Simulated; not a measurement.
# ErS2Rb, PBE: a self-consistent calculation at fixed positions

Program: an electronic-structure code (development build), plane waves with its own PAW datasets. The cell matches entry 4030787 of the Crystallography Open Database, at 1.018 times its volume per atom.

## Input

Lengths are in Å, energies in eV and positions fractional. Keys for the starting density, mixing and convergence are left out.

```yaml
crystal:
  lattice:
    - [4.04982, 0.0, 0.0]
    - [-2.02491, 3.507249, 0.0]
    - [0.0, -2.338163, 7.64564]
  atoms:
    - { symbol: Er, position: [0.5, 1.0, 0.5] }
    - { symbol: S, position: [0.2311, 0.4622, 0.6933] }
    - { symbol: S, position: [0.7689, 0.5378, 0.3067] }
    - { symbol: Rb, position: [0.0, 0.0, 0.0] }
kpoints:
  mp_grid: { grid: [5, 5, 3], shift: [0.0, 0.5, 0.0] }
magnetization:
  spin_polarized: false
scf:
  occupations: { method: fermi_dirac }
  lower_state_search: "off"
hamiltonian:
  pseudopotentials: { kind: paw }
  xc: pbe
basis:
  ecutwfc: 420
```

## Result

- Free energy: -17164.1444 eV per cell, -4291.0361 eV per atom (its zero depends on the PAW datasets)
- Energy extrapolated to zero smearing: -17163.8551 eV per cell
- Valence electrons: 43
- k-points at the start of the run: 24
- Spin: not polarised

Electrons near each atom are the smooth valence density's integral over a sphere (radii in Å: Er 1.40, S 1.32, Rb 1.40). The spheres may overlap, only waves up to 11 Å⁻¹ are summed, and the values aren't ionic charges.

| Atom | Electrons |
|---|---|
| Er 1 | 19.92 |
| S 2 | 5.34 |
| S 3 | 5.34 |
| Rb 4 | 7.48 |

Long-wave Fourier components of the smooth valence density, as its integral over the cell times exp(-iG·r), in electrons:

| h k l | d, Å | Re | Im |
|---|---|---|---|
| 0 0 1 | 7.646 | -16.3 | 0.00 |
| 0 0 2 | 3.823 | 16.2 | 0.00 |
| 0 1 -1 | 3.467 | -9.99 | 0.00 |
| 1 0 0 | 3.467 | -9.99 | 0.00 |
| 1 -1 0 | 3.467 | -9.99 | 0.00 |
| 0 1 0 | 3.354 | 14.0 | 0.00 |
| 1 0 -1 | 3.354 | 14.0 | 0.00 |
| 1 -1 1 | 3.354 | 14.0 | 0.00 |
| 0 1 -2 | 2.992 | 23.4 | 0.00 |
| 1 0 1 | 2.992 | 23.4 | 0.00 |
| 1 -1 -1 | 2.992 | 23.4 | 0.00 |
| 0 1 1 | 2.786 | -7.44 | 0.00 |
| 1 0 -2 | 2.786 | -7.44 | 0.00 |
| 1 -1 2 | 2.786 | -7.44 | 0.00 |

This state isn't known to be the ground state.
